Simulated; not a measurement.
# O4Cl2Rh, PBE +U: a self-consistent calculation at fixed positions

Program: an electronic-structure code (development build), plane waves with its own PAW datasets. The cell is a known structure type with other elements put in, then strained and with its atoms displaced. It was generated, and needn't be a real material.

## Input

Lengths are in Å, energies in eV and positions fractional. Keys for the starting density, mixing and convergence are left out.

```yaml
crystal:
  lattice:
    - [-0.024312, 3.772877, 0.000417]
    - [3.707008, -0.024312, 0.011711]
    - [1.822143, 1.873598, -6.041087]
  atoms:
    - { symbol: O, position: [0.0224, 0.506228, 0.980744] }
    - { symbol: O, position: [0.570505, 0.970616, 0.982404] }
    - { symbol: Cl, position: [0.3055, 0.391108, 0.280171] }
    - { symbol: Cl, position: [0.617544, 0.642972, 0.731806] }
    - { symbol: Rh, position: [0.992503, 0.029819, 0.013819] }
    - { symbol: O, position: [0.139471, 0.148616, 0.659799] }
    - { symbol: O, position: [0.849418, 0.892856, 0.338006] }
kpoints:
  mp_grid: { grid: [5, 5, 3], shift: [0.5, 0.5, 0.0] }
magnetization:
  spin_polarized: false
scf:
  occupations: { method: fermi_dirac }
  lower_state_search: "off"
hamiltonian:
  pseudopotentials: { kind: paw }
  xc: pbe
  hubbard:
    projectors: all-electron-ortho-atomic
    sites: [{ species: Rh, l: d, u_eff: 1.2 }]
basis:
  ecutwfc: 420
```

## Result

- Free energy: -10815.0440 eV per cell, -1545.0063 eV per atom (its zero depends on the PAW datasets)
- Energy extrapolated to zero smearing: -10814.9373 eV per cell
- Valence electrons: 55
- k-points at the start of the run: 38
- Spin: not polarised

Electrons near each atom are the smooth valence density's integral over a sphere (radii in Å: O 0.95, Cl 1.28, Rh 1.40). The spheres may overlap, only waves up to 11 Å⁻¹ are summed, and the values aren't ionic charges.

| Atom | Electrons |
|---|---|
| O 1 | 5.74 |
| O 2 | 5.74 |
| Cl 3 | 5.95 |
| Cl 4 | 5.92 |
| Rh 5 | 17.75 |
| O 6 | 5.30 |
| O 7 | 5.36 |

Eigenvalues of the Hubbard occupation matrices (for one spin):

- Rh 5 4d: 0.49 0.57 0.81 0.85 0.86

Long-wave Fourier components of the smooth valence density, as its integral over the cell times exp(-iG·r), in electrons:

| h k l | d, Å | Re | Im |
|---|---|---|---|
| 0 0 1 | 6.047 | 17.9 | 0.02 |
| 1 0 0 | 3.602 | 13.6 | 1.05 |
| 1 0 1 | 3.601 | 9.42 | -0.05 |
| 0 1 0 | 3.550 | 12.3 | -1.41 |
| 0 1 1 | 3.538 | 8.54 | -1.79 |
| 0 0 2 | 3.023 | 8.49 | 0.60 |
| 1 0 -1 | 2.755 | 7.15 | 3.67 |
| 1 0 2 | 2.754 | 6.30 | 0.52 |
| 0 1 -1 | 2.737 | 6.49 | 0.67 |
| 0 1 2 | 2.720 | 6.13 | -2.68 |
| 1 -1 0 | 2.661 | 14.7 | 8.12 |
| 1 1 1 | 2.627 | 13.8 | -1.39 |
| 1 -1 1 | 2.440 | -1.28 | 2.57 |
| 1 -1 -1 | 2.432 | -4.04 | 4.74 |

This state isn't known to be the ground state.
